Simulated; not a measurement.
# Pd4Lu4P2, BLYP: a self-consistent calculation at fixed positions

Program: an electronic-structure code (development build), plane waves with its own PAW datasets. The cell is a slab in vacuum. It was generated, and needn't be a real material.

## Input

Lengths are in Å, energies in eV and positions fractional. Keys for the starting density, mixing and convergence are left out.

```yaml
crystal:
  lattice:
    - [7.308942, 0.0, 0.0]
    - [-0.026485, 3.404568, 0.0]
    - [0.0, 0.0, 18.331909]
  atoms:
    - { symbol: Pd, position: [0.878891, 0.997594, 0.249832] }
    - { symbol: Pd, position: [0.368907, 0.989193, 0.155081] }
    - { symbol: Pd, position: [0.117959, 0.997448, 0.352243] }
    - { symbol: Pd, position: [0.614946, 0.013188, 0.049178] }
    - { symbol: Lu, position: [0.657494, 0.50423, 0.16724] }
    - { symbol: Lu, position: [0.162853, 0.462575, 0.236866] }
    - { symbol: Lu, position: [0.328039, 0.497612, 0.031918] }
    - { symbol: Lu, position: [0.828021, 0.493003, 0.363684] }
    - { symbol: P, position: [0.009632, 0.992201, 0.100261] }
    - { symbol: P, position: [0.493715, 0.999069, 0.297724] }
kpoints:
  mp_grid: { grid: [3, 5, 1], shift: [0.5, 0.5, 0.0] }
magnetization:
  spin_polarized: false
scf:
  occupations: { method: fermi_dirac, width: 0.0339 }
  lower_state_search: "off"
hamiltonian:
  pseudopotentials: { kind: paw }
  xc: blyp
basis:
  ecutwfc: 420
```

## Result

- Free energy: -88497.3382 eV per cell, -8849.7338 eV per atom (its zero depends on the PAW datasets)
- Energy extrapolated to zero smearing: -88497.3267 eV per cell
- Valence electrons: 182
- k-points at the start of the run: 8
- Spin: not polarised

Electrons near each atom are the smooth valence density's integral over a sphere (radii in Å: Pd 1.40, Lu 1.40, P 1.39). The spheres may overlap, only waves up to 11 Å⁻¹ are summed, and the values aren't ionic charges.

| Atom | Electrons |
|---|---|
| Pd 1 | 17.68 |
| Pd 2 | 17.63 |
| Pd 3 | 17.44 |
| Pd 4 | 17.39 |
| Lu 5 | 23.06 |
| Lu 6 | 23.13 |
| Lu 7 | 22.91 |
| Lu 8 | 22.96 |
| P 9 | 4.21 |
| P 10 | 4.26 |

Long-wave Fourier components of the smooth valence density, as its integral over the cell times exp(-iG·r), in electrons:

| h k l | d, Å | Re | Im |
|---|---|---|---|
| 0 0 1 | 18.332 | 41.1 | -129 |
| 0 0 2 | 9.166 | -33.7 | -21.4 |
| 1 0 0 | 7.309 | -0.12 | -1.81 |
| 1 0 1 | 6.789 | -39.8 | -28.7 |
| 1 0 -1 | 6.789 | -47.2 | -0.65 |
| 0 0 3 | 6.111 | 20.3 | -10.0 |
| 1 0 2 | 5.715 | -41.0 | 38.8 |
| 1 0 -2 | 5.715 | -23.8 | -51.7 |
| 1 0 3 | 4.688 | 26.9 | 18.2 |
| 1 0 -3 | 4.688 | 10.9 | -29.2 |
| 0 0 4 | 4.583 | -1.06 | -13.0 |
| 1 0 4 | 3.883 | -4.73 | -27.6 |
| 1 0 -4 | 3.883 | 7.50 | -21.2 |
| 0 0 5 | 3.666 | 33.8 | -0.26 |

This state isn't known to be the ground state.
